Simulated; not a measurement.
# Pr4Pd4Sn4, PBE: a self-consistent calculation at fixed positions

Program: an electronic-structure code (development build), plane waves with its own PAW datasets. The cell is a known structure type with other elements put in, then strained and with its atoms displaced. It was generated, and needn't be a real material.

## Input

Lengths are in Å, energies in eV and positions fractional. Keys for the starting density, mixing and convergence are left out.

```yaml
crystal:
  lattice:
    - [7.734719, 0.08899, 0.104485]
    - [0.094059, 8.145699, 0.016783]
    - [0.06523, 0.009913, 4.858458]
  atoms:
    - { symbol: Pr, position: [0.468561, 0.189578, 0.743916] }
    - { symbol: Pr, position: [0.524219, 0.796759, 0.276889] }
    - { symbol: Pr, position: [0.016847, 0.720673, 0.222932] }
    - { symbol: Pr, position: [0.983038, 0.28168, 0.721533] }
    - { symbol: Pd, position: [0.69546, 0.582278, 0.782564] }
    - { symbol: Pd, position: [0.300158, 0.417414, 0.242076] }
    - { symbol: Pd, position: [0.796112, 0.096016, 0.258355] }
    - { symbol: Pd, position: [0.188184, 0.927671, 0.757482] }
    - { symbol: Sn, position: [0.809256, 0.91583, 0.756499] }
    - { symbol: Sn, position: [0.161239, 0.086827, 0.269272] }
    - { symbol: Sn, position: [0.674225, 0.422051, 0.281939] }
    - { symbol: Sn, position: [0.306421, 0.588101, 0.745501] }
kpoints:
  mp_grid: { grid: [3, 3, 4], shift: [0.0, 0.0, 0.5] }
magnetization:
  spin_polarized: false
scf:
  occupations: { method: fermi_dirac }
  lower_state_search: "off"
hamiltonian:
  pseudopotentials: { kind: paw }
  xc: pbe
basis:
  ecutwfc: 420
```

## Result

- Free energy: -79733.8722 eV per cell, -6644.4893 eV per atom (its zero depends on the PAW datasets)
- Energy extrapolated to zero smearing: -79732.9183 eV per cell
- Valence electrons: 180
- k-points at the start of the run: 18
- Spin: not polarised

Electrons near each atom are the smooth valence density's integral over a sphere (radii in Å: Pr 1.40, Pd 1.40, Sn 1.40). The spheres may overlap, only waves up to 11 Å⁻¹ are summed, and the values aren't ionic charges.

| Atom | Electrons |
|---|---|
| Pr 1 | 10.34 |
| Pr 2 | 10.35 |
| Pr 3 | 10.36 |
| Pr 4 | 10.37 |
| Pd 5 | 17.22 |
| Pd 6 | 17.21 |
| Pd 7 | 17.26 |
| Pd 8 | 17.28 |
| Sn 9 | 12.33 |
| Sn 10 | 12.39 |
| Sn 11 | 12.31 |
| Sn 12 | 12.28 |

Long-wave Fourier components of the smooth valence density, as its integral over the cell times exp(-iG·r), in electrons:

| h k l | d, Å | Re | Im |
|---|---|---|---|
| 0 1 0 | 8.144 | 2.72 | -1.32 |
| 1 0 0 | 7.731 | 1.66 | 0.35 |
| 1 1 0 | 5.672 | 24.2 | -0.92 |
| 1 -1 0 | 5.544 | 26.0 | 1.37 |
| 0 0 1 | 4.857 | -1.62 | 0.12 |
| 0 1 1 | 4.178 | -20.8 | 7.45 |
| 0 1 -1 | 4.165 | 16.2 | 3.07 |
| 1 0 1 | 4.163 | 2.55 | 0.55 |
| 0 2 0 | 4.072 | 21.0 | -3.72 |
| 1 0 -1 | 4.064 | -0.62 | -0.20 |
| 2 0 0 | 3.865 | -39.2 | -5.89 |
| 1 1 1 | 3.731 | 13.1 | 0.18 |
| 1 -1 1 | 3.684 | 17.6 | -3.45 |
| 1 1 -1 | 3.650 | -16.7 | 5.63 |

This state isn't known to be the ground state.
